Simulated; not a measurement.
# PSi, B3LYP5: a self-consistent calculation at fixed positions

Program: an electronic-structure code (development build), plane waves with its own PAW datasets. The cell matches entry 1541640 of the Crystallography Open Database, at 1.039 times its volume per atom.

## Input

Lengths are in Å, energies in eV and positions fractional. Keys for the starting density, mixing and convergence are left out.

```yaml
crystal:
  lattice:
    - [0.0, 2.653867, 2.653867]
    - [2.653867, 0.0, 2.653867]
    - [2.653867, 2.653867, 0.0]
  atoms:
    - { symbol: P, position: [0.25, 0.25, 0.25] }
    - { symbol: Si, position: [0.0, 0.0, 0.0] }
kpoints:
  mp_grid: { grid: [4, 4, 4], shift: [0, 0, 0] }
magnetization:
  spin_polarized: false
scf:
  occupations: { method: fermi_dirac }
hamiltonian:
  pseudopotentials: { kind: paw }
  xc: b3lyp5
basis:
  ecutwfc: 420
```

## Result

The hybrid ran on the mesh above. Its free energy and density were then corrected to a 6×6×6 mesh, by adding the change that a BLYP run showed between the two meshes.

- Free energy: -1396.2706 eV per cell, -698.1353 eV per atom (its zero depends on the PAW datasets)
- Valence electrons: 9
- k-points at the start of the run: 8
- Spin: not polarised

Electrons near each atom are the smooth valence density's integral over a sphere (radii in Å: P 1.39, Si 1.40). The spheres may overlap, only waves up to 11 Å⁻¹ are summed, and the values aren't ionic charges.

| Atom | Electrons |
|---|---|
| P 1 | 4.86 |
| Si 2 | 3.62 |

Long-wave Fourier components of the smooth valence density, as the integral over the cell of the density times exp(-iG·r), in electrons:

| h k l | d, Å | Re | Im |
|---|---|---|---|
| 0 0 1 | 3.064 | 1.13 | -1.89 |
| 0 1 0 | 3.064 | 1.13 | -1.89 |
| 1 0 0 | 3.064 | 1.13 | -1.89 |
| 1 1 1 | 3.064 | 1.13 | 1.89 |
| 0 1 1 | 2.654 | -0.61 | 0.00 |
| 1 0 1 | 2.654 | -0.61 | 0.00 |
| 1 1 0 | 2.654 | -0.61 | 0.00 |
| 1 2 1 | 1.877 | 0.13 | 0.00 |
| 2 1 1 | 1.877 | 0.13 | 0.00 |
| 0 1 -1 | 1.877 | 0.13 | 0.00 |
| 1 0 -1 | 1.877 | 0.13 | 0.00 |
| 1 1 2 | 1.877 | 0.13 | 0.00 |
| 1 -1 0 | 1.877 | 0.13 | 0.00 |
| 0 1 2 | 1.600 | -0.23 | -0.19 |

A later search on this cell and these settings reached a state 2.4 meV per atom lower, so the state above isn't the ground state.
